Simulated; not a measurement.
# TmH2, PBE: a self-consistent calculation at fixed positions

Program: an electronic-structure code (development build), plane waves with its own PAW datasets. The cell matches entry 9009047 of the Crystallography Open Database, at 0.985 times its volume per atom.

## Input

Lengths are in Å, energies in eV and positions fractional. Keys for the starting density, mixing and convergence are left out.

```yaml
crystal:
  lattice:
    - [0.0, 2.532063, 2.532063]
    - [2.532063, 0.0, 2.532063]
    - [2.532063, 2.532063, 0.0]
  atoms:
    - { symbol: Tm, position: [0.0, 0.0, 0.0] }
    - { symbol: H, position: [0.25, 0.25, 0.25] }
    - { symbol: H, position: [0.75, 0.75, 0.75] }
kpoints:
  mp_grid: { grid: [6, 6, 6], shift: [0.0, 0.0, 0.0] }
magnetization:
  spin_polarized: false
scf:
  occupations: { method: fermi_dirac }
  lower_state_search: "off"
hamiltonian:
  pseudopotentials: { kind: paw }
  xc: pbe
basis:
  ecutwfc: 420
```

## Result

- Free energy: -12944.8641 eV per cell, -4314.9547 eV per atom (its zero depends on the PAW datasets)
- Energy extrapolated to zero smearing: -12944.6841 eV per cell
- Valence electrons: 25
- k-points at the start of the run: 16
- Spin: not polarised

Electrons near each atom are the smooth valence density's integral over a sphere (radii in Å: Tm 1.40, H 0.66). The spheres may overlap, only waves up to 11 Å⁻¹ are summed, and the values aren't ionic charges.

| Atom | Electrons |
|---|---|
| Tm 1 | 20.96 |
| H 2 | 0.71 |
| H 3 | 0.71 |

Long-wave Fourier components of the smooth valence density, as its integral over the cell times exp(-iG·r), in electrons:

| h k l | d, Å | Re | Im |
|---|---|---|---|
| 0 0 1 | 2.924 | 15.6 | 0.00 |
| 0 1 0 | 2.924 | 15.6 | 0.00 |
| 1 0 0 | 2.924 | 15.6 | 0.00 |
| 1 1 1 | 2.924 | 15.6 | 0.00 |
| 0 1 1 | 2.532 | 12.8 | 0.00 |
| 1 0 1 | 2.532 | 12.8 | 0.00 |
| 1 1 0 | 2.532 | 12.8 | 0.00 |
| 0 1 -1 | 1.790 | 11.2 | 0.00 |
| 1 0 -1 | 1.790 | 11.2 | 0.00 |
| 1 1 2 | 1.790 | 11.2 | 0.00 |
| 1 2 1 | 1.790 | 11.2 | 0.00 |
| 1 -1 0 | 1.790 | 11.2 | 0.00 |
| 2 1 1 | 1.790 | 11.2 | 0.00 |
| 0 1 2 | 1.527 | 8.36 | 0.00 |

This state isn't known to be the ground state.
